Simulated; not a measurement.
# Br6Y2, PBE: a self-consistent calculation at fixed positions

Program: an electronic-structure code (development build), plane waves with its own PAW datasets. The cell is a known structure type with other elements put in, at an estimated volume. It was generated, and needn't be a real material.

## Input

Lengths are in Å, energies in eV and positions fractional. Keys for the starting density, mixing and convergence are left out.

```yaml
crystal:
  lattice:
    - [6.710184, 0.0, 0.0]
    - [-3.355092, 5.811197, 0.0]
    - [-3.355092, 1.937066, 6.433272]
  atoms:
    - { symbol: Br, position: [0.7321, 0.9209, 0.2391] }
    - { symbol: Br, position: [0.0791, 0.5721, 0.2391] }
    - { symbol: Br, position: [0.4279, 0.2679, 0.2391] }
    - { symbol: Br, position: [0.2679, 0.0791, 0.7609] }
    - { symbol: Br, position: [0.9209, 0.4279, 0.7609] }
    - { symbol: Br, position: [0.5721, 0.7321, 0.7609] }
    - { symbol: "Y", position: [0.3336, 0.6664, 0.0008] }
    - { symbol: "Y", position: [0.6664, 0.3336, 0.9992] }
kpoints:
  mp_grid: { grid: [3, 3, 3], shift: [0.0, 0.0, 0.5] }
magnetization:
  spin_polarized: false
scf:
  occupations: { method: cold, width: 0.0652 }
  lower_state_search: "off"
hamiltonian:
  pseudopotentials: { kind: paw }
  xc: pbe
basis:
  ecutwfc: 420
```

## Result

- Free energy: -24410.8825 eV per cell, -3051.3603 eV per atom (its zero depends on the PAW datasets)
- Energy extrapolated to zero smearing: -24410.8825 eV per cell
- Valence electrons: 64
- k-points at the start of the run: 6
- Spin: not polarised

Electrons near each atom are the smooth valence density's integral over a sphere (radii in Å: Br 1.40, Y 1.40). The spheres may overlap, only waves up to 11 Å⁻¹ are summed, and the values aren't ionic charges.

| Atom | Electrons |
|---|---|
| Br 1 | 6.18 |
| Br 2 | 6.18 |
| Br 3 | 6.18 |
| Br 4 | 6.18 |
| Br 5 | 6.18 |
| Br 6 | 6.18 |
| Y 7 | 9.01 |
| Y 8 | 9.01 |

Long-wave Fourier components of the smooth valence density, as its integral over the cell times exp(-iG·r), in electrons:

| h k l | d, Å | Re | Im |
|---|---|---|---|
| 0 0 1 | 6.433 | 20.2 | 0.00 |
| 0 1 0 | 5.564 | -9.80 | 0.00 |
| 1 0 0 | 5.564 | -9.80 | 0.00 |
| 1 -1 -1 | 5.564 | -9.80 | 0.00 |
| 0 1 1 | 4.978 | -8.72 | 0.00 |
| 1 0 -1 | 4.978 | -8.72 | 0.00 |
| 1 -1 0 | 4.978 | -8.72 | 0.00 |
| 0 1 -1 | 3.712 | -5.93 | 0.00 |
| 1 0 1 | 3.712 | -5.93 | 0.00 |
| 1 -1 -2 | 3.712 | -5.93 | 0.00 |
| 1 1 0 | 3.355 | 1.46 | 0.00 |
| 1 -2 -1 | 3.355 | 1.46 | 0.00 |
| 2 -1 -1 | 3.355 | 1.46 | 0.00 |
| 0 0 2 | 3.217 | -7.86 | 0.00 |

This state isn't known to be the ground state.
